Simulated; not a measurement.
# Co6C8, r2SCAN: a self-consistent calculation at fixed positions

Program: an electronic-structure code (development build), plane waves with its own PAW datasets. The cell is a known structure type with other elements put in, at an estimated volume. It was generated, and needn't be a real material.

## Input

Lengths are in Å, energies in eV and positions fractional. Keys for the starting density, mixing and convergence are left out.

```yaml
crystal:
  lattice:
    - [0.0, 3.944089, 3.944089]
    - [3.944089, 0.0, 3.944089]
    - [3.944089, 3.944089, 0.0]
  atoms:
    - { symbol: Co, position: [0.125, 0.125, 0.125] }
    - { symbol: Co, position: [0.875, 0.875, 0.875] }
    - { symbol: Co, position: [0.5, 0.5, 0.5] }
    - { symbol: Co, position: [0.0, 0.5, 0.5] }
    - { symbol: Co, position: [0.5, 0.5, 0.0] }
    - { symbol: Co, position: [0.5, 0.0, 0.5] }
    - { symbol: C, position: [0.2632, 0.2632, 0.2632] }
    - { symbol: C, position: [0.2896, 0.7368, 0.7368] }
    - { symbol: C, position: [0.2632, 0.2632, 0.7104] }
    - { symbol: C, position: [0.7368, 0.2896, 0.7368] }
    - { symbol: C, position: [0.7104, 0.2632, 0.2632] }
    - { symbol: C, position: [0.7368, 0.7368, 0.7368] }
    - { symbol: C, position: [0.2632, 0.7104, 0.2632] }
    - { symbol: C, position: [0.7368, 0.7368, 0.2896] }
kpoints:
  mp_grid: { grid: [4, 4, 4], shift: [0.0, 0.0, 0.0] }
magnetization:
  spin_polarized: false
scf:
  occupations: { method: fermi_dirac }
  lower_state_search: "off"
hamiltonian:
  pseudopotentials: { kind: paw }
  xc: r2scan
basis:
  ecutwfc: 500
```

## Result

- Free energy: -32781.8134 eV per cell, -2341.5581 eV per atom (its zero depends on the PAW datasets)
- Energy extrapolated to zero smearing: -32781.6120 eV per cell
- Valence electrons: 134
- k-points at the start of the run: 8
- Spin: not polarised

Electrons near each atom are the smooth valence density's integral over a sphere (radii in Å: Co 1.39, C 1.06). The spheres may overlap, only waves up to 11 Å⁻¹ are summed, and the values aren't ionic charges.

| Atom | Electrons |
|---|---|
| Co 1 | 17.50 |
| Co 2 | 17.50 |
| Co 3 | 18.56 |
| Co 4 | 18.56 |
| Co 5 | 18.56 |
| Co 6 | 18.56 |
| C 7 | 3.94 |
| C 8 | 3.94 |
| C 9 | 3.94 |
| C 10 | 3.94 |
| C 11 | 3.94 |
| C 12 | 3.94 |
| C 13 | 3.94 |
| C 14 | 3.94 |

Long-wave Fourier components of the smooth valence density, as its integral over the cell times exp(-iG·r), in electrons:

| h k l | d, Å | Re | Im |
|---|---|---|---|
| 0 0 1 | 4.554 | -11.8 | 0.00 |
| 0 1 0 | 4.554 | -11.8 | 0.00 |
| 1 0 0 | 4.554 | -11.8 | 0.00 |
| 1 1 1 | 4.554 | 11.8 | 0.00 |
| 0 1 -1 | 2.789 | 24.5 | 0.00 |
| 1 0 -1 | 2.789 | 24.5 | 0.00 |
| 1 1 2 | 2.789 | -24.5 | 0.00 |
| 1 2 1 | 2.789 | -24.5 | 0.00 |
| 1 -1 0 | 2.789 | 24.5 | 0.00 |
| 2 1 1 | 2.789 | -24.5 | 0.00 |
| 0 1 2 | 2.378 | -36.9 | 0.00 |
| 0 2 1 | 2.378 | -36.9 | 0.00 |
| 1 0 2 | 2.378 | -36.9 | 0.00 |
| 1 1 -1 | 2.378 | 36.9 | 0.00 |

This state isn't known to be the ground state.
